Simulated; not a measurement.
# ErK, a composed functional: a self-consistent calculation at fixed positions

Program: an electronic-structure code (development build), plane waves with its own PAW datasets. The cell is a known structure type with other elements put in, then strained and with its atoms displaced. It was generated, and needn't be a real material.

## Input

Lengths are in Å, energies in eV and positions fractional. Keys for the starting density, mixing and convergence are left out.

```yaml
crystal:
  lattice:
    - [3.786176, 0.047788, -0.15469]
    - [0.047788, 3.776102, -0.060014]
    - [-0.15469, -0.060014, 3.912246]
  atoms:
    - { symbol: Er, position: [0.023829, 0.00513, 0.971888], spin: 3.0 }
    - { symbol: K, position: [0.491093, 0.550454, 0.498694] }
kpoints:
  mp_grid: { grid: [3, 3, 3], shift: [0, 0, 0] }
magnetization:
  spin_polarized: true
scf:
  occupations: { method: gaussian, width: 0.2677 }
hamiltonian:
  pseudopotentials: { kind: paw }
  xc: { preset: r2scan0, exx: 0.102 }
basis:
  ecutwfc: 500
```

## Result

The hybrid ran on the mesh above. Its free energy and density were then corrected to a 5×5×5 mesh, by adding the change that an r2SCAN run showed between the two meshes.

- Free energy: -13637.4630 eV per cell, -6818.7315 eV per atom (its zero depends on the PAW datasets)
- Valence electrons: 31
- k-points at the start of the run: 14
- Spin: collinear
- Total spin moment of the cell: about 3.6 μB

Electrons near each atom are the smooth valence density's integral over a sphere (radii in Å: Er 1.40, K 1.40). The spheres may overlap, only waves up to 11 Å⁻¹ are summed, and the values aren't ionic charges. The spin moments are the program's own, from other spheres that don't overlap.

| Atom | Electrons | Spin moment, μB |
|---|---|---|
| Er 1 | 19.83 | 3.02 |
| K 2 | 8.06 | -0.01 |

Long-wave Fourier components of the smooth valence density, as its integral over the cell times exp(-iG·r), in electrons:

| h k l | d, Å | Re | Im |
|---|---|---|---|
| 0 0 1 | 3.901 | 10.2 | 2.84 |
| 1 0 0 | 3.776 | 10.2 | -2.74 |
| 0 1 0 | 3.774 | 10.6 | 1.30 |
| 1 0 -1 | 2.828 | 17.6 | -4.18 |
| 0 1 -1 | 2.754 | 17.5 | -4.25 |
| 1 1 0 | 2.701 | 17.4 | -3.56 |
| 0 1 1 | 2.673 | 17.3 | 0.55 |
| 1 -1 0 | 2.639 | 17.1 | 0.07 |
| 1 0 1 | 2.611 | 17.3 | 0.63 |
| 1 1 -1 | 2.307 | 7.29 | -3.09 |
| 1 -1 -1 | 2.222 | 7.45 | -4.56 |
| 1 -1 1 | 2.151 | 7.75 | -0.62 |
| 1 1 1 | 2.144 | 7.62 | 0.79 |
| 0 0 2 | 1.951 | 12.2 | 3.50 |

This state isn't known to be the ground state. A hybrid can settle in a wrong state on a partly filled d or f shell, so these values are doubtful.
